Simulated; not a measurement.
# Ag2Y4Ga2S8, a composed functional: a self-consistent calculation at fixed positions

Program: an electronic-structure code (development build), plane waves with its own PAW datasets. The cell is a known structure type with other elements put in, then strained and with its atoms displaced. It was generated, and needn't be a real material.

## Input

Lengths are in Å, energies in eV and positions fractional. Keys for the starting density, mixing and convergence are left out.

```yaml
crystal:
  lattice:
    - [8.442968, -0.087994, -0.241998]
    - [-0.07502, 7.159914, 0.080837]
    - [-0.196268, 0.0769, 6.863954]
  atoms:
    - { symbol: Ag, position: [0.970311, 0.358108, 0.461658] }
    - { symbol: Ag, position: [0.504552, 0.64236, 0.015168] }
    - { symbol: "Y", position: [0.24267, 0.805574, 0.536246] }
    - { symbol: "Y", position: [0.233867, 0.184683, 0.981107] }
    - { symbol: "Y", position: [0.78255, 0.815994, 0.518003] }
    - { symbol: "Y", position: [0.760182, 0.170687, 0.056235] }
    - { symbol: Ga, position: [0.513915, 0.315057, 0.500544] }
    - { symbol: Ga, position: [0.987138, 0.647238, 0.987764] }
    - { symbol: S, position: [0.251619, 0.169475, 0.411327] }
    - { symbol: S, position: [0.178352, 0.834326, 0.900118] }
    - { symbol: S, position: [0.734107, 0.212922, 0.374171] }
    - { symbol: S, position: [0.772654, 0.825385, 0.912736] }
    - { symbol: S, position: [0.032147, 0.674453, 0.347552] }
    - { symbol: S, position: [0.483696, 0.337161, 0.86135] }
    - { symbol: S, position: [0.502514, 0.655229, 0.371306] }
    - { symbol: S, position: [0.971948, 0.342024, 0.940689] }
kpoints:
  mp_grid: { grid: [2, 3, 3], shift: [0.0, 0.5, 0.0] }
magnetization:
  spin_polarized: false
scf:
  occupations: { method: fermi_dirac }
  lower_state_search: "off"
hamiltonian:
  pseudopotentials: { kind: paw }
  xc: { exchange: { rpbe: 0.46, slater: 0.54 }, correlation: vwn5 }
basis:
  ecutwfc: 420
```

## Result

- Free energy: -45049.0605 eV per cell, -2815.5663 eV per atom (its zero depends on the PAW datasets)
- Energy extrapolated to zero smearing: -45048.9616 eV per cell
- Valence electrons: 156
- k-points at the start of the run: 10
- Spin: not polarised

Electrons near each atom are the smooth valence density's integral over a sphere (radii in Å: Ag 1.40, Y 1.40, Ga 1.40, S 1.32). The spheres may overlap, only waves up to 11 Å⁻¹ are summed, and the values aren't ionic charges.

| Atom | Electrons |
|---|---|
| Ag 1 | 18.13 |
| Ag 2 | 18.03 |
| Y 3 | 9.04 |
| Y 4 | 8.96 |
| Y 5 | 8.81 |
| Y 6 | 9.31 |
| Ga 7 | 12.07 |
| Ga 8 | 12.46 |
| S 9 | 5.30 |
| S 10 | 5.52 |
| S 11 | 5.74 |
| S 12 | 5.43 |
| S 13 | 5.58 |
| S 14 | 5.44 |
| S 15 | 5.38 |
| S 16 | 5.66 |

Long-wave Fourier components of the smooth valence density, as its integral over the cell times exp(-iG·r), in electrons:

| h k l | d, Å | Re | Im |
|---|---|---|---|
| 1 0 0 | 8.431 | 6.06 | 5.53 |
| 0 1 0 | 7.157 | -21.0 | -1.23 |
| 0 0 1 | 6.854 | 2.28 | -6.74 |
| 1 -1 0 | 5.511 | -2.36 | -0.84 |
| 1 0 -1 | 5.473 | -11.7 | 1.02 |
| 1 1 0 | 5.404 | 4.38 | -5.45 |
| 1 0 1 | 5.176 | -0.24 | -2.26 |
| 0 1 1 | 5.005 | -7.18 | 21.8 |
| 0 1 -1 | 4.898 | 4.35 | 13.4 |
| 1 -1 -1 | 4.412 | 4.80 | -0.87 |
| 1 1 -1 | 4.286 | 8.30 | 0.19 |
| 2 0 0 | 4.216 | 23.6 | 3.93 |
| 1 1 1 | 4.203 | -2.54 | -3.69 |
| 1 -1 1 | 4.186 | 21.0 | 12.3 |

This state isn't known to be the ground state.
